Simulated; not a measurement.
# RbHgN3O6, PBE: a self-consistent calculation at fixed positions

Program: an electronic-structure code (development build), plane waves with its own PAW datasets. The cell is strained, with displaced atoms. It was generated, and needn't be a real material.

## Input

Lengths are in Å, energies in eV and positions fractional. Keys for the starting density, mixing and convergence are left out.

```yaml
crystal:
  lattice:
    - [5.443639, -0.01531, -0.054407]
    - [-0.01531, 5.447945, -0.030061]
    - [-0.054407, -0.030061, 5.397062]
  atoms:
    - { symbol: Rb, position: [0.014109, 0.009566, 0.998353] }
    - { symbol: Hg, position: [0.497412, 0.496008, 0.504052] }
    - { symbol: "N", position: [0.009108, 0.499784, 0.506872] }
    - { symbol: "N", position: [0.514864, 0.007311, 0.511315] }
    - { symbol: "N", position: [0.494704, 0.522404, 0.010691] }
    - { symbol: O, position: [0.016664, 0.244415, 0.495323] }
    - { symbol: O, position: [0.030838, 0.75134, 0.482419] }
    - { symbol: O, position: [0.49566, 0.008546, 0.253907] }
    - { symbol: O, position: [0.488116, 0.006388, 0.755439] }
    - { symbol: O, position: [0.223158, 0.493181, 0.988775] }
    - { symbol: O, position: [0.754195, 0.493789, 0.975826] }
kpoints:
  mp_grid: { grid: [4, 4, 4], shift: [0.5, 0.0, 0.5] }
magnetization:
  spin_polarized: false
scf:
  occupations: { method: fermi_dirac }
  lower_state_search: "off"
hamiltonian:
  pseudopotentials: { kind: paw }
  xc: pbe
basis:
  ecutwfc: 420
```

## Result

- Free energy: -21615.4903 eV per cell, -1965.0446 eV per atom (its zero depends on the PAW datasets)
- Energy extrapolated to zero smearing: -21615.2826 eV per cell
- Valence electrons: 80
- k-points at the start of the run: 32
- Spin: not polarised

Electrons near each atom are the smooth valence density's integral over a sphere (radii in Å: Rb 1.40, Hg 1.40, N 1.02, O 0.95). The spheres may overlap, only waves up to 11 Å⁻¹ are summed, and the values aren't ionic charges.

| Atom | Electrons |
|---|---|
| Rb 1 | 7.47 |
| Hg 2 | 18.49 |
| N 3 | 5.11 |
| N 4 | 5.26 |
| N 5 | 4.85 |
| O 6 | 5.57 |
| O 7 | 5.58 |
| O 8 | 5.56 |
| O 9 | 5.67 |
| O 10 | 5.47 |
| O 11 | 5.52 |

Long-wave Fourier components of the smooth valence density, as its integral over the cell times exp(-iG·r), in electrons:

| h k l | d, Å | Re | Im |
|---|---|---|---|
| 0 1 0 | 5.448 | -14.4 | -1.35 |
| 1 0 0 | 5.443 | -13.6 | -2.91 |
| 0 0 1 | 5.396 | -14.3 | 1.12 |
| 1 0 -1 | 3.871 | 8.15 | 1.47 |
| 1 -1 0 | 3.861 | 5.69 | -0.11 |
| 0 1 -1 | 3.855 | 6.20 | 1.52 |
| 1 1 0 | 3.839 | 6.45 | -0.19 |
| 0 1 1 | 3.812 | 7.09 | -0.69 |
| 1 0 1 | 3.794 | 7.36 | 0.22 |
| 1 1 -1 | 3.161 | -1.52 | -1.75 |
| 1 -1 -1 | 3.150 | 0.01 | 0.53 |
| 1 -1 1 | 3.131 | 0.40 | -0.09 |
| 1 1 1 | 3.096 | 0.24 | -2.63 |
| 0 2 0 | 2.724 | 31.1 | -1.29 |

This state isn't known to be the ground state.
